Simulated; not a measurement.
# Zr2Ni2F12, r2SCAN: a self-consistent calculation at fixed positions

Program: an electronic-structure code (development build), plane waves with its own PAW datasets. The cell is a known structure type with other elements put in, at an estimated volume. It was generated, and needn't be a real material.

## Input

Lengths are in Å, energies in eV and positions fractional. Keys for the starting density, mixing and convergence are left out.

```yaml
crystal:
  lattice:
    - [4.874747, 0.0, 0.0]
    - [0.0, 4.874747, 0.0]
    - [0.0, 0.0, 7.132749]
  atoms:
    - { symbol: Zr, position: [0.0, 0.0, 0.5] }
    - { symbol: Zr, position: [0.0, 0.0, 0.0] }
    - { symbol: Ni, position: [0.5, 0.5, 0.75] }
    - { symbol: Ni, position: [0.5, 0.5, 0.25] }
    - { symbol: F, position: [0.2103, 0.255, 0.3184] }
    - { symbol: F, position: [0.745, 0.2103, 0.8184] }
    - { symbol: F, position: [0.7897, 0.745, 0.3184] }
    - { symbol: F, position: [0.255, 0.7897, 0.8184] }
    - { symbol: F, position: [0.7897, 0.745, 0.6816] }
    - { symbol: F, position: [0.255, 0.7897, 0.1816] }
    - { symbol: F, position: [0.2103, 0.255, 0.6816] }
    - { symbol: F, position: [0.745, 0.2103, 0.1816] }
    - { symbol: F, position: [0.344, 0.6769, 0.5] }
    - { symbol: F, position: [0.3231, 0.344, 0.0] }
    - { symbol: F, position: [0.656, 0.3231, 0.5] }
    - { symbol: F, position: [0.6769, 0.656, 0.0] }
kpoints:
  mp_grid: { grid: [4, 4, 3], shift: [0.0, 0.0, 0.5] }
magnetization:
  spin_polarized: false
scf:
  occupations: { method: fermi_dirac }
  lower_state_search: "off"
hamiltonian:
  pseudopotentials: { kind: paw }
  xc: r2scan
basis:
  ecutwfc: 500
```

## Result

- Free energy: -29806.6278 eV per cell, -1862.9142 eV per atom (its zero depends on the PAW datasets)
- Energy extrapolated to zero smearing: -29806.3797 eV per cell
- Valence electrons: 144
- k-points at the start of the run: 12
- Spin: not polarised

Electrons near each atom are the smooth valence density's integral over a sphere (radii in Å: Zr 1.40, Ni 1.38, F 0.96). The spheres may overlap, only waves up to 11 Å⁻¹ are summed, and the values aren't ionic charges.

| Atom | Electrons |
|---|---|
| Zr 1 | 9.85 |
| Zr 2 | 9.85 |
| Ni 3 | 18.06 |
| Ni 4 | 18.06 |
| F 5 | 6.79 |
| F 6 | 6.79 |
| F 7 | 6.79 |
| F 8 | 6.79 |
| F 9 | 6.79 |
| F 10 | 6.79 |
| F 11 | 6.79 |
| F 12 | 6.79 |
| F 13 | 6.76 |
| F 14 | 6.76 |
| F 15 | 6.76 |
| F 16 | 6.76 |

Long-wave Fourier components of the smooth valence density, as its integral over the cell times exp(-iG·r), in electrons:

| h k l | d, Å | Re | Im |
|---|---|---|---|
| 0 1 0 | 4.875 | -22.0 | 0.00 |
| 1 0 0 | 4.875 | -22.0 | 0.00 |
| 0 1 1 | 4.025 | 1.47 | 0.00 |
| 0 1 -1 | 4.025 | 1.47 | 0.00 |
| 1 0 1 | 4.025 | -1.47 | 0.00 |
| 1 0 -1 | 4.025 | -1.47 | 0.00 |
| 0 0 2 | 3.566 | -22.3 | 0.00 |
| 1 1 0 | 3.447 | 46.8 | 0.00 |
| 1 -1 0 | 3.447 | 46.8 | 0.00 |
| 1 1 1 | 3.104 | 1.37 | 0.00 |
| 1 1 -1 | 3.104 | 1.37 | 0.00 |
| 1 -1 1 | 3.104 | -1.37 | 0.00 |
| 1 -1 -1 | 3.104 | -1.37 | 0.00 |
| 0 1 2 | 2.878 | 23.4 | 0.00 |

This state isn't known to be the ground state.
